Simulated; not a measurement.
# As6KVRb2, r2SCAN with spin-orbit coupling: a self-consistent calculation at fixed positions

Program: an electronic-structure code (development build), plane waves with its own PAW datasets. The cell is a known structure type with other elements put in, at an estimated volume. It was generated, and needn't be a real material.

## Input

Lengths are in Å, energies in eV and positions fractional. Keys for the starting density, mixing and convergence are left out.

```yaml
crystal:
  lattice:
    - [0.0, 4.826404, 4.826404]
    - [4.826404, 0.0, 4.826404]
    - [4.826404, 4.826404, 0.0]
  atoms:
    - { symbol: As, position: [0.785, 0.215, 0.215] }
    - { symbol: As, position: [0.215, 0.785, 0.215] }
    - { symbol: As, position: [0.215, 0.785, 0.785] }
    - { symbol: As, position: [0.785, 0.215, 0.785] }
    - { symbol: As, position: [0.215, 0.215, 0.785] }
    - { symbol: As, position: [0.785, 0.785, 0.215] }
    - { symbol: K, position: [0.5, 0.5, 0.5] }
    - { symbol: V, position: [0.0, 0.0, 0.0] }
    - { symbol: Rb, position: [0.25, 0.25, 0.25] }
    - { symbol: Rb, position: [0.75, 0.75, 0.75] }
kpoints:
  mp_grid: { grid: [3, 3, 3], shift: [0.0, 0.0, 0.0] }
magnetization:
  noncollinear: true
  spin_orbit: true
scf:
  occupations: { method: gaussian, width: 0.0286 }
hamiltonian:
  pseudopotentials: { kind: paw_fr }
  xc: r2scan
basis:
  ecutwfc: 500
```

## Result

- Free energy: -40168.9150 eV per cell, -4016.8915 eV per atom (its zero depends on the PAW datasets)
- Energy extrapolated to zero smearing: -40168.9076 eV per cell
- Valence electrons: 130
- k-points at the start of the run: 4
- Spin: spinor wavefunctions, with every site's spin moment under 0.01 μB

Electrons near each atom are the smooth valence density's integral over a sphere (radii in Å: As 1.40, K 1.40, V 1.40, Rb 1.40). The spheres may overlap, only waves up to 11 Å⁻¹ are summed, and the values aren't ionic charges.

| Atom | Electrons |
|---|---|
| As 1 | 14.30 |
| As 2 | 14.30 |
| As 3 | 14.30 |
| As 4 | 14.30 |
| As 5 | 14.30 |
| As 6 | 14.30 |
| K 7 | 8.20 |
| V 8 | 14.81 |
| Rb 9 | 7.50 |
| Rb 10 | 7.50 |

Long-wave Fourier components of the smooth valence density, as its integral over the cell times exp(-iG·r), in electrons:

| h k l | d, Å | Re | Im |
|---|---|---|---|
| 0 1 0 | 5.573 | 21.1 | 0.00 |
| 1 0 0 | 5.573 | 21.1 | 0.00 |
| 1 1 1 | 5.573 | 21.1 | 0.00 |
| 0 0 1 | 5.573 | 21.1 | 0.00 |
| 0 1 1 | 4.826 | 32.7 | 0.00 |
| 1 0 1 | 4.826 | 32.7 | 0.00 |
| 1 1 0 | 4.826 | 32.7 | 0.00 |
| 0 1 -1 | 3.413 | 6.91 | 0.00 |
| 1 0 -1 | 3.413 | 6.91 | 0.00 |
| 1 1 2 | 3.413 | 6.91 | 0.00 |
| 1 2 1 | 3.413 | 6.91 | 0.00 |
| 1 -1 0 | 3.413 | 6.91 | 0.00 |
| 2 1 1 | 3.413 | 6.91 | 0.00 |
| 0 1 2 | 2.910 | -0.08 | 0.00 |

A later search on this cell and these settings reached a lower state, so the state above isn't the ground state.
